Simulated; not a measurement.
# WC, a composed functional: a self-consistent calculation at fixed positions

Program: an electronic-structure code (development build), plane waves with its own PAW datasets. The cell matches entry 2102262 of the Crystallography Open Database, at 1.006 times its volume per atom.

## Input

Lengths are in Å, energies in eV and positions fractional. Keys for the starting density, mixing and convergence are left out.

```yaml
crystal:
  lattice:
    - [2.90755338, 0.0, 0.0]
    - [-1.45377669, 2.51801919, 0.0]
    - [0.0, 0.0, 2.83961662]
  atoms:
    - { symbol: W, position: [0.0, 0.0, 0.0], spin: 1.0 }
    - { symbol: C, position: [0.66667, 0.33333, 0.5] }
kpoints:
  mp_grid: { grid: [4, 4, 4], shift: [0, 0, 0] }
magnetization:
  spin_polarized: true
scf:
  occupations: { method: fermi_dirac, width: 0.0456 }
hamiltonian:
  pseudopotentials: { kind: paw }
  xc: { preset: r2scan0, exx: 0.082 }
basis:
  ecutwfc: 500
```

## Result

The hybrid ran on the mesh above. Its free energy and density were then corrected to a 7×7×6 mesh, by adding the change that an r2SCAN run showed between the two meshes.

- Free energy: -10647.9201 eV per cell, -5323.9600 eV per atom (its zero depends on the PAW datasets)
- Valence electrons: 18
- Spin: collinear
- Total spin moment of the cell: about 0.0 μB

Electrons near each atom are the smooth valence density's integral over a sphere (radii in Å: W 1.40, C 1.06). The spheres may overlap, only waves up to 11 Å⁻¹ are summed, and the values aren't ionic charges. The spin moments are the program's own, from other spheres that don't overlap.

| Atom | Electrons | Spin moment, μB |
|---|---|---|
| W 1 | 12.96 | 0.02 |
| C 2 | 4.11 | 0.00 |

Long-wave Fourier components of the smooth valence density, as its integral over the cell times exp(-iG·r), in electrons:

| h k l | d, Å | Re | Im |
|---|---|---|---|
| 0 0 1 | 2.840 | 4.61 | 0.00 |
| 1 0 0 | 2.518 | 4.84 | 1.62 |
| 1 -1 0 | 2.518 | 4.84 | -1.62 |
| 0 1 0 | 2.518 | 4.84 | -1.62 |
| 1 0 1 | 1.884 | 3.91 | -0.93 |
| 1 0 -1 | 1.884 | 3.91 | -0.93 |
| 1 -1 1 | 1.884 | 3.91 | 0.93 |
| 1 -1 -1 | 1.884 | 3.91 | 0.93 |
| 0 1 1 | 1.884 | 3.91 | 0.93 |
| 0 1 -1 | 1.884 | 3.91 | 0.93 |
| 2 -1 0 | 1.454 | 2.05 | 0.00 |
| 1 1 0 | 1.454 | 2.05 | 0.00 |
| 1 -2 0 | 1.454 | 2.05 | 0.00 |
| 0 0 2 | 1.420 | 1.86 | 0.00 |

This state isn't known to be the ground state.
